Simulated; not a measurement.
# N2Nd2Bi, PBE: a self-consistent calculation at fixed positions

Program: an electronic-structure code (development build), plane waves with its own PAW datasets. The cell is a known structure type with other elements put in, then strained and with its atoms displaced. It was generated, and needn't be a real material.

## Input

Lengths are in Å, energies in eV and positions fractional. Keys for the starting density, mixing and convergence are left out.

```yaml
crystal:
  lattice:
    - [0.110275, 3.965342, -0.010708]
    - [3.934676, 0.110275, -0.029229]
    - [2.069148, 2.054906, -6.30812]
  atoms:
    - { symbol: "N", position: [0.27805, 0.771501, 0.493451] }
    - { symbol: "N", position: [0.745693, 0.258171, 0.505479] }
    - { symbol: Nd, position: [0.32631, 0.330533, 0.311793] }
    - { symbol: Nd, position: [0.668369, 0.667789, 0.687034] }
    - { symbol: Bi, position: [0.984514, 0.981534, 0.996481] }
kpoints:
  mp_grid: { grid: [5, 5, 3], shift: [0.5, 0.0, 0.5] }
magnetization:
  spin_polarized: false
scf:
  occupations: { method: fermi_dirac }
  lower_state_search: "off"
hamiltonian:
  pseudopotentials: { kind: paw }
  xc: pbe
basis:
  ecutwfc: 420
```

## Result

- Free energy: -27828.9848 eV per cell, -5565.7970 eV per atom (its zero depends on the PAW datasets)
- Energy extrapolated to zero smearing: -27828.5837 eV per cell
- Valence electrons: 53
- k-points at the start of the run: 38
- Spin: not polarised

Electrons near each atom are the smooth valence density's integral over a sphere (radii in Å: N 1.02, Nd 1.40, Bi 1.40). The spheres may overlap, only waves up to 11 Å⁻¹ are summed, and the values aren't ionic charges.

| Atom | Electrons |
|---|---|
| N 1 | 4.82 |
| N 2 | 4.81 |
| Nd 3 | 11.78 |
| Nd 4 | 11.76 |
| Bi 5 | 12.92 |

Long-wave Fourier components of the smooth valence density, as its integral over the cell times exp(-iG·r), in electrons:

| h k l | d, Å | Re | Im |
|---|---|---|---|
| 0 0 1 | 6.288 | -5.38 | 0.22 |
| 1 0 1 | 3.783 | -0.31 | 0.92 |
| 1 0 0 | 3.772 | 1.01 | 0.89 |
| 0 1 1 | 3.767 | -0.68 | 1.27 |
| 0 1 0 | 3.735 | 1.93 | 1.06 |
| 0 0 2 | 3.144 | 5.65 | 0.35 |
| 0 1 2 | 2.888 | 19.2 | 1.38 |
| 1 0 2 | 2.886 | 19.2 | 1.37 |
| 1 0 -1 | 2.872 | 20.7 | 0.66 |
| 1 1 1 | 2.871 | 12.9 | 3.16 |
| 0 1 -1 | 2.846 | 18.9 | 0.78 |
| 1 -1 0 | 2.715 | 12.0 | -0.12 |
| 1 1 2 | 2.626 | 10.1 | 0.63 |
| 1 1 0 | 2.598 | 6.65 | 0.26 |

This state isn't known to be the ground state.
